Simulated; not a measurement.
# RuNb, PBE: a self-consistent calculation at fixed positions

Program: an electronic-structure code (development build), plane waves with its own PAW datasets. The cell is a known structure type with other elements put in, then strained and with its atoms displaced. It was generated, and needn't be a real material.

## Input

Lengths are in Å, energies in eV and positions fractional. Keys for the starting density, mixing and convergence are left out.

```yaml
crystal:
  lattice:
    - [3.072646, -0.003896, -0.014003]
    - [-0.003896, 3.090792, -0.005972]
    - [-0.014003, -0.005972, 3.085996]
  atoms:
    - { symbol: Ru, position: [0.970092, 0.022349, 0.001727] }
    - { symbol: Nb, position: [0.496883, 0.480784, 0.499804] }
kpoints:
  mp_grid: { grid: [6, 6, 6], shift: [0.0, 0.0, 0.5] }
magnetization:
  spin_polarized: false
scf:
  occupations: { method: fermi_dirac }
  lower_state_search: "off"
hamiltonian:
  pseudopotentials: { kind: paw }
  xc: pbe
basis:
  ecutwfc: 420
```

## Result

- Free energy: -10431.0975 eV per cell, -5215.5487 eV per atom (its zero depends on the PAW datasets)
- Energy extrapolated to zero smearing: -10431.0584 eV per cell
- Valence electrons: 29
- k-points at the start of the run: 108
- Spin: not polarised

Electrons near each atom are the smooth valence density's integral over a sphere (radii in Å: Ru 1.40, Nb 1.40). The spheres may overlap, only waves up to 11 Å⁻¹ are summed, and the values aren't ionic charges.

| Atom | Electrons |
|---|---|
| Ru 1 | 15.56 |
| Nb 2 | 11.74 |

Long-wave Fourier components of the smooth valence density, as the integral over the cell of the density times exp(-iG·r), in electrons:

| h k l | d, Å | Re | Im |
|---|---|---|---|
| 0 1 0 | 3.091 | 2.86 | -2.27 |
| 0 0 1 | 3.086 | 2.91 | -0.12 |
| 1 0 0 | 3.072 | 2.73 | 1.73 |
| 0 1 -1 | 2.188 | 10.9 | -0.34 |
| 1 0 -1 | 2.187 | 10.8 | 1.39 |
| 1 -1 0 | 2.182 | 10.5 | 1.69 |
| 0 1 1 | 2.179 | 10.8 | -0.47 |
| 1 1 0 | 2.176 | 10.8 | 0.91 |
| 1 0 1 | 2.167 | 10.7 | 1.24 |
| 1 1 -1 | 1.786 | 1.74 | -0.13 |
| 1 -1 -1 | 1.785 | 1.47 | 1.83 |
| 1 -1 1 | 1.778 | 1.50 | 1.71 |
| 1 1 1 | 1.771 | 1.73 | -0.23 |
| 0 2 0 | 1.545 | 5.11 | -0.46 |

This state isn't known to be the ground state.
